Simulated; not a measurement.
# LaCuGa3, PBE0: a self-consistent calculation at fixed positions

Program: an electronic-structure code (development build), plane waves with its own PAW datasets. The cell matches entry 4344611 of the Crystallography Open Database, at 1.000 times its volume per atom.

## Input

Lengths are in Å, energies in eV and positions fractional. Keys for the starting density, mixing and convergence are left out.

```yaml
crystal:
  lattice:
    - [-2.14155088, 2.14155088, 5.22337042]
    - [2.14155088, -2.14155088, 5.22337042]
    - [2.14155088, 2.14155088, -5.22337042]
  atoms:
    - { symbol: La, position: [0.1336, 0.1336, 0.0] }
    - { symbol: Cu, position: [0.5204, 0.5204, 0.0], spin: 1.0 }
    - { symbol: Ga, position: [0.8827, 0.3827, 0.5] }
    - { symbol: Ga, position: [0.3827, 0.8827, 0.5] }
    - { symbol: Ga, position: [0.7515, 0.7515, 0.0] }
kpoints:
  mp_grid: { grid: [3, 3, 4], shift: [0, 0, 0] }
magnetization:
  spin_polarized: true
scf:
  occupations: { method: fermi_dirac }
hamiltonian:
  pseudopotentials: { kind: paw }
  xc: pbe0
basis:
  ecutwfc: 420
```

## Result

The hybrid ran on the mesh above. Its free energy and density were then corrected to a 5×5×6 mesh, by adding the change that a PBE run showed between the two meshes.

- Free energy: -24231.0003 eV per cell, -4846.2001 eV per atom (its zero depends on the PAW datasets)
- Valence electrons: 69
- k-points at the start of the run: 14
- Spin: collinear
- Total spin moment of the cell: about -0.1 μB

Electrons near each atom are the smooth valence density's integral over a sphere (radii in Å: La 1.40, Cu 1.40, Ga 1.40). The spheres may overlap, only waves up to 11 Å⁻¹ are summed, and the values aren't ionic charges. The spin moments are the program's own, from other spheres that don't overlap.

| Atom | Electrons | Spin moment, μB |
|---|---|---|
| La 1 | 8.14 | -0.01 |
| Cu 2 | 18.72 | -0.01 |
| Ga 3 | 12.13 | -0.01 |
| Ga 4 | 12.13 | -0.01 |
| Ga 5 | 12.32 | 0.00 |

Long-wave Fourier components of the smooth valence density, as its integral over the cell times exp(-iG·r), in electrons:

| h k l | d, Å | Re | Im |
|---|---|---|---|
| 1 1 -1 | 5.223 | 6.81 | 10.8 |
| 0 1 0 | 3.963 | -12.1 | 8.11 |
| 0 1 -1 | 3.963 | -12.1 | 8.11 |
| 1 0 0 | 3.963 | -12.1 | 8.11 |
| 1 0 -1 | 3.963 | -12.1 | 8.11 |
| 0 0 1 | 3.029 | 9.43 | 0.00 |
| 1 -1 0 | 3.029 | 9.45 | 0.00 |
| 1 2 -2 | 2.702 | -15.7 | -5.22 |
| 1 2 -1 | 2.702 | -15.7 | -5.23 |
| 2 1 -2 | 2.702 | -15.7 | -5.22 |
| 2 1 -1 | 2.702 | -15.7 | -5.23 |
| 0 2 -1 | 2.620 | 2.83 | -23.0 |
| 1 1 0 | 2.620 | 2.84 | -23.0 |
| 1 1 -2 | 2.620 | 2.84 | -23.0 |

This state isn't known to be the ground state.
